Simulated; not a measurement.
# Sb2Rb6, PBE0: a self-consistent calculation at fixed positions

Program: an electronic-structure code (development build), plane waves with its own PAW datasets. The cell is a known structure type with other elements put in, at an estimated volume. It was generated, and needn't be a real material.

## Input

Lengths are in Å, energies in eV and positions fractional. Keys for the starting density, mixing and convergence are left out.

```yaml
crystal:
  lattice:
    - [3.804166, 6.589008, 0.0]
    - [-3.804166, 6.589008, 0.0]
    - [0.0, -4.392672, 7.086194]
  atoms:
    - { symbol: Sb, position: [0.182, 0.182, 0.546] }
    - { symbol: Sb, position: [0.818, 0.818, 0.454] }
    - { symbol: Rb, position: [0.422, 0.0785, 0.2415] }
    - { symbol: Rb, position: [0.741, 0.422, 0.2415] }
    - { symbol: Rb, position: [0.0785, 0.741, 0.2415] }
    - { symbol: Rb, position: [0.578, 0.9215, 0.7585] }
    - { symbol: Rb, position: [0.259, 0.578, 0.7585] }
    - { symbol: Rb, position: [0.9215, 0.259, 0.7585] }
kpoints:
  mp_grid: { grid: [2, 2, 2], shift: [0, 0, 0] }
magnetization:
  spin_polarized: false
scf:
  occupations: { method: fermi_dirac }
hamiltonian:
  pseudopotentials: { kind: paw }
  xc: pbe0
basis:
  ecutwfc: 420
```

## Result

The hybrid ran on the mesh above. Its free energy and density were then corrected to a 3×3×3 mesh, by adding the change that a PBE run showed between the two meshes.

- Free energy: -32591.0126 eV per cell, -4073.8766 eV per atom (its zero depends on the PAW datasets)
- Valence electrons: 84
- k-points at the start of the run: 4
- Spin: not polarised

Electrons near each atom are the smooth valence density's integral over a sphere (radii in Å: Sb 1.40, Rb 1.40). The spheres may overlap, only waves up to 11 Å⁻¹ are summed, and the values aren't ionic charges.

| Atom | Electrons |
|---|---|
| Sb 1 | 13.31 |
| Sb 2 | 13.31 |
| Rb 3 | 7.54 |
| Rb 4 | 7.54 |
| Rb 5 | 7.54 |
| Rb 6 | 7.54 |
| Rb 7 | 7.54 |
| Rb 8 | 7.54 |

Long-wave Fourier components of the smooth valence density, as its integral over the cell times exp(-iG·r), in electrons:

| h k l | d, Å | Re | Im |
|---|---|---|---|
| 0 0 1 | 7.086 | -24.3 | 0.00 |
| 1 1 -1 | 6.294 | 10.4 | 0.00 |
| 0 1 0 | 6.294 | 10.4 | 0.00 |
| 1 0 0 | 6.294 | 10.4 | 0.00 |
| 1 1 0 | 5.600 | -18.0 | 0.00 |
| 0 1 -1 | 5.600 | -18.0 | 0.00 |
| 1 0 -1 | 5.600 | -18.0 | 0.00 |
| 0 1 1 | 4.137 | -2.55 | 0.00 |
| 1 0 1 | 4.137 | -2.55 | 0.00 |
| 1 1 -2 | 4.137 | -2.55 | 0.00 |
| 1 2 -1 | 3.804 | 5.33 | 0.00 |
| 2 1 -1 | 3.804 | 5.33 | 0.00 |
| 1 -1 0 | 3.804 | 5.33 | 0.00 |
| 1 1 1 | 3.572 | 17.7 | 0.00 |

This state isn't known to be the ground state.
